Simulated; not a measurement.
# Ta2P2, PBE: a self-consistent calculation at fixed positions

Program: an electronic-structure code (development build), plane waves with its own PAW datasets. The cell is a known structure type with other elements put in, at an estimated volume. It was generated, and needn't be a real material.

## Input

Lengths are in Å, energies in eV and positions fractional. Keys for the starting density, mixing and convergence are left out.

```yaml
crystal:
  lattice:
    - [1.798917, 3.115814, 0.0]
    - [-1.798917, 3.115814, 0.0]
    - [0.0, 0.0, 5.591155]
  atoms:
    - { symbol: Ta, position: [0.0, 0.0, 0.0] }
    - { symbol: Ta, position: [0.0, 0.0, 0.5] }
    - { symbol: P, position: [0.33333, 0.33334, 0.25] }
    - { symbol: P, position: [0.66666, 0.66667, 0.75] }
kpoints:
  mp_grid: { grid: [6, 6, 3], shift: [0.0, 0.0, 0.0] }
magnetization:
  spin_polarized: false
scf:
  occupations: { method: cold, width: 0.0542 }
  lower_state_search: "off"
hamiltonian:
  pseudopotentials: { kind: paw }
  xc: pbe
basis:
  ecutwfc: 420
```

## Result

- Free energy: -21378.1270 eV per cell, -5344.5318 eV per atom (its zero depends on the PAW datasets)
- Energy extrapolated to zero smearing: -21378.1276 eV per cell
- Valence electrons: 36
- k-points at the start of the run: 14
- Spin: not polarised

Electrons near each atom are the smooth valence density's integral over a sphere (radii in Å: Ta 1.40, P 1.39). The spheres may overlap, only waves up to 11 Å⁻¹ are summed, and the values aren't ionic charges.

| Atom | Electrons |
|---|---|
| Ta 1 | 11.56 |
| Ta 2 | 11.56 |
| P 3 | 5.19 |
| P 4 | 5.19 |

Long-wave Fourier components of the smooth valence density, as the integral over the cell of the density times exp(-iG·r), in electrons:

| h k l | d, Å | Re | Im |
|---|---|---|---|
| 0 1 0 | 3.116 | 11.8 | 0.00 |
| 1 0 0 | 3.116 | 11.8 | 0.00 |
| 1 1 0 | 3.116 | 11.8 | 0.00 |
| 0 0 2 | 2.796 | 8.78 | 0.00 |
| 0 1 1 | 2.722 | -2.44 | 0.00 |
| 0 1 -1 | 2.722 | 2.44 | 0.00 |
| 1 0 1 | 2.722 | -2.44 | 0.00 |
| 1 0 -1 | 2.722 | 2.44 | 0.00 |
| 1 1 1 | 2.722 | 2.44 | 0.00 |
| 1 1 -1 | 2.722 | -2.44 | 0.00 |
| 0 1 2 | 2.081 | 7.79 | 0.00 |
| 0 1 -2 | 2.081 | 7.79 | 0.00 |
| 1 0 2 | 2.081 | 7.79 | 0.00 |
| 1 0 -2 | 2.081 | 7.79 | 0.00 |

This state isn't known to be the ground state.
